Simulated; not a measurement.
# Ca2H2Cl2Sc4Sn2Ni4, a composed functional: a self-consistent calculation at fixed positions

Program: an electronic-structure code (development build), plane waves with its own PAW datasets. The cell is a stack of two films. It was generated, and needn't be a real material.

## Input

Lengths are in Å, energies in eV and positions fractional. Keys for the starting density, mixing and convergence are left out.

```yaml
crystal:
  lattice:
    - [3.595284, 0.00152, 0.000228]
    - [-0.002932, -6.935777, 0.001872]
    - [0.000708, -0.003008, 11.126095]
  atoms:
    - { symbol: Ca, position: [0.404334, 0.587434, 0.269415] }
    - { symbol: Ca, position: [0.900919, 0.301035, 0.089676] }
    - { symbol: H, position: [0.404743, 0.444045, 0.091394] }
    - { symbol: H, position: [0.897379, 0.44474, 0.270625] }
    - { symbol: Cl, position: [0.395698, 0.138288, 0.270047] }
    - { symbol: Cl, position: [0.894265, 0.749323, 0.091355] }
    - { symbol: Sc, position: [0.873576, 0.140497, 0.618106] }
    - { symbol: Sc, position: [0.850781, 0.963656, 0.917568] }
    - { symbol: Sc, position: [0.852401, 0.473495, 0.420283] }
    - { symbol: Sc, position: [0.847297, 0.648207, 0.72229] }
    - { symbol: Sn, position: [0.360979, 0.310078, 0.819603] }
    - { symbol: Sn, position: [0.354053, 0.811838, 0.519716] }
    - { symbol: Ni, position: [0.352801, 0.930381, 0.749028] }
    - { symbol: Ni, position: [0.363155, 0.183122, 0.443706] }
    - { symbol: Ni, position: [0.355694, 0.692583, 0.88984] }
    - { symbol: Ni, position: [0.354458, 0.42578, 0.595737] }
kpoints:
  mp_grid: { grid: [5, 3, 2], shift: [0.5, 0.5, 0.5] }
magnetization:
  spin_polarized: false
scf:
  occupations: { method: fermi_dirac, width: 0.0311 }
  lower_state_search: "off"
hamiltonian:
  pseudopotentials: { kind: paw }
  xc: { exchange: r2scan, correlation: pbe }
basis:
  ecutwfc: 500
```

## Result

- Free energy: -49867.4506 eV per cell, -3116.7157 eV per atom (its zero depends on the PAW datasets)
- Energy extrapolated to zero smearing: -49867.4414 eV per cell
- Valence electrons: 180
- k-points at the start of the run: 15
- Spin: not polarised

Electrons near each atom are the smooth valence density's integral over a sphere (radii in Å: Ca 1.40, H 0.66, Cl 1.28, Sc 1.40, Sn 1.40, Ni 1.38). The spheres may overlap, only waves up to 11 Å⁻¹ are summed, and the values aren't ionic charges.

| Atom | Electrons |
|---|---|
| Ca 1 | 8.71 |
| Ca 2 | 8.53 |
| H 3 | 0.72 |
| H 4 | 0.82 |
| Cl 5 | 6.52 |
| Cl 6 | 6.31 |
| Sc 7 | 9.61 |
| Sc 8 | 9.69 |
| Sc 9 | 9.90 |
| Sc 10 | 9.64 |
| Sn 11 | 12.36 |
| Sn 12 | 12.38 |
| Ni 13 | 17.93 |
| Ni 14 | 18.20 |
| Ni 15 | 17.71 |
| Ni 16 | 17.84 |

Long-wave Fourier components of the smooth valence density, as its integral over the cell times exp(-iG·r), in electrons:

| h k l | d, Å | Re | Im |
|---|---|---|---|
| 0 0 1 | 11.126 | -22.6 | 37.9 |
| 0 1 0 | 6.936 | -6.49 | -2.16 |
| 0 1 1 | 5.887 | -10.4 | 32.5 |
| 0 1 -1 | 5.884 | 20.2 | 11.5 |
| 0 0 2 | 5.563 | 2.52 | 11.0 |
| 0 1 2 | 4.341 | -10.2 | -2.42 |
| 0 1 -2 | 4.338 | 5.76 | -15.1 |
| 0 0 3 | 3.709 | -18.9 | -0.62 |
| 1 0 0 | 3.595 | -30.9 | -38.3 |
| 0 2 0 | 3.468 | -12.0 | 2.34 |
| 1 0 1 | 3.421 | 32.4 | 4.73 |
| 1 0 -1 | 3.421 | -2.06 | 27.2 |
| 0 2 1 | 3.311 | -26.5 | 3.47 |
| 0 2 -1 | 3.310 | 8.08 | -1.43 |

This state isn't known to be the ground state.
